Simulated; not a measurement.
# Li6Au2, a composed functional: a self-consistent calculation at fixed positions

Program: an electronic-structure code (development build), plane waves with its own PAW datasets. The cell is strained, with displaced atoms. It was generated, and needn't be a real material.

## Input

Lengths are in Å, energies in eV and positions fractional. Keys for the starting density, mixing and convergence are left out.

```yaml
crystal:
  lattice:
    - [-3.089928, -0.001487, 3.089264]
    - [3.093488, -0.004072, 3.092825]
    - [-0.002586, 6.184975, -0.005559]
  atoms:
    - { symbol: Li, position: [0.006493, 0.501848, 0.281085] }
    - { symbol: Li, position: [0.459672, 0.954331, 0.758197] }
    - { symbol: Li, position: [0.993328, 0.469516, 0.772161] }
    - { symbol: Li, position: [0.501864, 0.017806, 0.272616] }
    - { symbol: Li, position: [0.996063, 0.950778, 0.493361] }
    - { symbol: Li, position: [0.5328, 0.499906, 0.02096] }
    - { symbol: Au, position: [0.014352, 0.040817, 0.998382] }
    - { symbol: Au, position: [0.540583, 0.478658, 0.483213] }
kpoints:
  mp_grid: { grid: [4, 4, 3], shift: [0.5, 0.0, 0.0] }
magnetization:
  spin_polarized: false
scf:
  occupations: { method: fermi_dirac }
  lower_state_search: "off"
hamiltonian:
  pseudopotentials: { kind: paw }
  xc:
    exchange: { pbe: { weight: 1.0, kappa: 0.985, mu: 0.2363 } }
    correlation: { pbe: { weight: 1.0, beta: 0.0848 } }
basis:
  ecutwfc: 420
```

## Result

- Free energy: -27575.0345 eV per cell, -3446.8793 eV per atom (its zero depends on the PAW datasets)
- Energy extrapolated to zero smearing: -27574.9885 eV per cell
- Valence electrons: 56
- k-points at the start of the run: 24
- Spin: not polarised

Electrons near each atom are the smooth valence density's integral over a sphere (radii in Å: Li 1.40, Au 1.40). The spheres may overlap, only waves up to 11 Å⁻¹ are summed, and the values aren't ionic charges.

| Atom | Electrons |
|---|---|
| Li 1 | 3.04 |
| Li 2 | 2.88 |
| Li 3 | 3.00 |
| Li 4 | 3.01 |
| Li 5 | 2.71 |
| Li 6 | 2.69 |
| Au 7 | 17.84 |
| Au 8 | 17.87 |

Long-wave Fourier components of the smooth valence density, as its integral over the cell times exp(-iG·r), in electrons:

| h k l | d, Å | Re | Im |
|---|---|---|---|
| 0 0 1 | 6.185 | -0.30 | -2.01 |
| 0 1 0 | 4.374 | -0.54 | -5.21 |
| 1 0 0 | 4.369 | 0.55 | 2.42 |
| 0 1 -1 | 3.575 | 22.7 | -3.99 |
| 1 0 -1 | 3.570 | 21.5 | -6.04 |
| 0 1 1 | 3.568 | 21.6 | -0.54 |
| 1 0 1 | 3.567 | 23.1 | -2.46 |
| 0 0 2 | 3.092 | 20.1 | 4.43 |
| 1 -1 0 | 3.092 | 19.0 | -3.25 |
| 1 1 0 | 3.091 | 19.5 | -6.40 |
| 1 1 -1 | 2.767 | -1.64 | -2.38 |
| 1 -1 1 | 2.766 | 0.04 | 4.78 |
| 1 -1 -1 | 2.764 | 1.96 | 7.31 |
| 1 1 1 | 2.763 | 1.29 | -4.52 |

This state isn't known to be the ground state.
